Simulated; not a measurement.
# Fe4As4, r2SCAN: a self-consistent calculation at fixed positions

Program: an electronic-structure code (development build), plane waves with its own PAW datasets. The cell is a slab in vacuum. It was generated, and needn't be a real material.

## Input

Lengths are in Å, energies in eV and positions fractional. Keys for the starting density, mixing and convergence are left out.

```yaml
crystal:
  lattice:
    - [8.32806, 0.0, 0.0]
    - [-0.111047, -3.469793, 0.0]
    - [0.0, 0.0, 13.33128]
  atoms:
    - { symbol: Fe, position: [0.781023, 0.233241, 0.274159] }
    - { symbol: Fe, position: [0.575995, 0.729626, 0.127894] }
    - { symbol: Fe, position: [0.066976, 0.320178, 0.153422] }
    - { symbol: Fe, position: [0.26988, 0.7427, 0.262548] }
    - { symbol: As, position: [0.515868, 0.257983, 0.013098] }
    - { symbol: As, position: [0.277022, 0.738359, 0.104896] }
    - { symbol: As, position: [0.515284, 0.297548, 0.281726] }
    - { symbol: As, position: [0.894155, 0.797124, 0.113652] }
kpoints:
  mp_grid: { grid: [2, 5, 1], shift: [0.0, 0.0, 0.0] }
magnetization:
  spin_polarized: false
scf:
  occupations: { method: fermi_dirac }
  lower_state_search: "off"
hamiltonian:
  pseudopotentials: { kind: paw }
  xc: r2scan
basis:
  ecutwfc: 500
```

## Result

- Free energy: -37391.1221 eV per cell, -4673.8903 eV per atom (its zero depends on the PAW datasets)
- Energy extrapolated to zero smearing: -37390.8624 eV per cell
- Valence electrons: 124
- k-points at the start of the run: 6
- Spin: not polarised

Electrons near each atom are the smooth valence density's integral over a sphere (radii in Å: Fe 1.40, As 1.40). The spheres may overlap, only waves up to 11 Å⁻¹ are summed, and the values aren't ionic charges.

| Atom | Electrons |
|---|---|
| Fe 1 | 15.24 |
| Fe 2 | 15.70 |
| Fe 3 | 15.78 |
| Fe 4 | 15.56 |
| As 5 | 13.93 |
| As 6 | 14.32 |
| As 7 | 14.04 |
| As 8 | 14.06 |

Long-wave Fourier components of the smooth valence density, as its integral over the cell times exp(-iG·r), in electrons:

| h k l | d, Å | Re | Im |
|---|---|---|---|
| 0 0 1 | 13.331 | 50.6 | -89.3 |
| 1 0 0 | 8.324 | -18.0 | -1.81 |
| 1 0 1 | 7.061 | -7.92 | 3.27 |
| 1 0 -1 | 7.061 | -4.57 | -9.23 |
| 0 0 2 | 6.666 | -28.2 | -45.6 |
| 1 0 2 | 5.203 | -10.4 | -9.35 |
| 1 0 -2 | 5.203 | 0.69 | 10.4 |
| 0 0 3 | 4.444 | -7.05 | -1.35 |
| 2 0 0 | 4.162 | 6.52 | -1.65 |
| 2 0 1 | 3.973 | 15.3 | 0.52 |
| 2 0 -1 | 3.973 | 15.7 | -8.70 |
| 1 0 3 | 3.920 | -25.3 | -1.37 |
| 1 0 -3 | 3.920 | -22.9 | 12.8 |
| 2 0 2 | 3.530 | 12.2 | -11.9 |

This state isn't known to be the ground state.
